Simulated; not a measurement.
# Er2Pt4, a composed functional: a self-consistent calculation at fixed positions

Program: an electronic-structure code (development build), plane waves with its own PAW datasets. The cell is a known structure type with other elements put in, at an estimated volume. It was generated, and needn't be a real material.

## Input

Lengths are in Å, energies in eV and positions fractional. Keys for the starting density, mixing and convergence are left out.

```yaml
crystal:
  lattice:
    - [0.0, 5.103052, 0.0]
    - [4.480767, -2.551526, 0.0]
    - [0.0, 0.0, -5.059327]
  atoms:
    - { symbol: Er, position: [0.22, 0.0, 0.75] }
    - { symbol: Er, position: [0.78, 0.0, 0.25] }
    - { symbol: Pt, position: [0.887, 0.334, 0.75] }
    - { symbol: Pt, position: [0.113, 0.666, 0.25] }
    - { symbol: Pt, position: [0.447, 0.334, 0.25] }
    - { symbol: Pt, position: [0.553, 0.666, 0.75] }
kpoints:
  mp_grid: { grid: [4, 4, 4], shift: [0.0, 0.5, 0.0] }
magnetization:
  spin_polarized: false
scf:
  occupations: { method: fermi_dirac, width: 0.0435 }
  lower_state_search: "off"
hamiltonian:
  pseudopotentials: { kind: paw }
  xc: { exchange: rpw86, correlation: pbe }
basis:
  ecutwfc: 420
```

## Result

- Free energy: -74715.4820 eV per cell, -12452.5803 eV per atom (its zero depends on the PAW datasets)
- Energy extrapolated to zero smearing: -74715.3247 eV per cell
- Valence electrons: 116
- k-points at the start of the run: 18
- Spin: not polarised

Electrons near each atom are the smooth valence density's integral over a sphere (radii in Å: Er 1.40, Pt 1.40). The spheres may overlap, only waves up to 11 Å⁻¹ are summed, and the values aren't ionic charges.

| Atom | Electrons |
|---|---|
| Er 1 | 20.13 |
| Er 2 | 20.13 |
| Pt 3 | 16.91 |
| Pt 4 | 16.91 |
| Pt 5 | 16.91 |
| Pt 6 | 16.91 |

Long-wave Fourier components of the smooth valence density, as its integral over the cell times exp(-iG·r), in electrons:

| h k l | d, Å | Re | Im |
|---|---|---|---|
| 0 1 0 | 4.481 | 6.95 | 0.00 |
| 1 0 0 | 4.434 | 1.35 | 0.00 |
| 1 -1 0 | 4.434 | 1.35 | 0.00 |
| 1 0 1 | 3.335 | 7.09 | 0.00 |
| 1 0 -1 | 3.335 | -7.09 | 0.00 |
| 1 -1 1 | 3.335 | 7.09 | 0.00 |
| 1 -1 -1 | 3.335 | -7.09 | 0.00 |
| 1 1 0 | 2.578 | 11.7 | 0.00 |
| 1 -2 0 | 2.578 | 11.7 | 0.00 |
| 2 -1 0 | 2.551 | -58.0 | 0.00 |
| 0 0 2 | 2.530 | -61.7 | 0.00 |
| 1 1 1 | 2.297 | 54.3 | 0.00 |
| 1 1 -1 | 2.297 | -54.3 | 0.00 |
| 1 -2 1 | 2.297 | 54.3 | 0.00 |

This state isn't known to be the ground state.
